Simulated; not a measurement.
# O2Cu2F2Ca2, r2SCAN: a self-consistent calculation at fixed positions

Program: an electronic-structure code (development build), plane waves with its own PAW datasets. The cell is a known structure type with other elements put in, at an estimated volume. It was generated, and needn't be a real material.

## Input

Lengths are in Å, energies in eV and positions fractional. Keys for the starting density, mixing and convergence are left out.

```yaml
crystal:
  lattice:
    - [2.41939056, 2.41939056, 0.0]
    - [2.41939056, -2.41939056, 0.0]
    - [0.0, 0.0, -12.26847713]
  atoms:
    - { symbol: O, position: [0.25, 0.25, 0.0] }
    - { symbol: O, position: [0.75, 0.75, 0.0] }
    - { symbol: Cu, position: [0.25, 0.75, 0.9051] }
    - { symbol: Cu, position: [0.75, 0.25, 0.0949] }
    - { symbol: F, position: [0.25, 0.25, 0.5] }
    - { symbol: F, position: [0.75, 0.75, 0.5] }
    - { symbol: Ca, position: [0.25, 0.75, 0.5994] }
    - { symbol: Ca, position: [0.75, 0.25, 0.4006] }
kpoints:
  mp_grid: { grid: [5, 5, 2], shift: [0.5, 0.5, 0.0] }
magnetization:
  spin_polarized: false
scf:
  occupations: { method: fermi_dirac }
  lower_state_search: "off"
hamiltonian:
  pseudopotentials: { kind: paw }
  xc: r2scan
basis:
  ecutwfc: 500
```

## Result

- Free energy: -19659.9793 eV per cell, -2457.4974 eV per atom (its zero depends on the PAW datasets)
- Energy extrapolated to zero smearing: -19659.8964 eV per cell
- Valence electrons: 84
- k-points at the start of the run: 12
- Spin: not polarised

Electrons near each atom are the smooth valence density's integral over a sphere (radii in Å: O 0.95, Cu 1.40, F 0.96, Ca 1.40). The spheres may overlap, only waves up to 11 Å⁻¹ are summed, and the values aren't ionic charges.

| Atom | Electrons |
|---|---|
| O 1 | 5.52 |
| O 2 | 5.52 |
| Cu 3 | 18.39 |
| Cu 4 | 18.39 |
| F 5 | 6.89 |
| F 6 | 6.89 |
| Ca 7 | 8.88 |
| Ca 8 | 8.88 |

Long-wave Fourier components of the smooth valence density, as its integral over the cell times exp(-iG·r), in electrons:

| h k l | d, Å | Re | Im |
|---|---|---|---|
| 0 0 1 | 12.268 | 13.6 | 0.00 |
| 0 0 2 | 6.134 | 42.6 | 0.00 |
| 0 0 3 | 4.090 | -4.97 | 0.00 |
| 0 1 1 | 3.296 | -23.8 | 0.00 |
| 0 1 -1 | 3.296 | 23.8 | 0.00 |
| 1 0 1 | 3.296 | 23.8 | 0.00 |
| 1 0 -1 | 3.296 | -23.8 | 0.00 |
| 0 0 4 | 3.067 | -10.1 | 0.00 |
| 0 1 2 | 2.988 | -16.2 | 0.00 |
| 0 1 -2 | 2.988 | 16.2 | 0.00 |
| 1 0 2 | 2.988 | 16.2 | 0.00 |
| 1 0 -2 | 2.988 | -16.2 | 0.00 |
| 0 1 3 | 2.624 | -36.2 | 0.00 |
| 0 1 -3 | 2.624 | 36.2 | 0.00 |

This state isn't known to be the ground state.
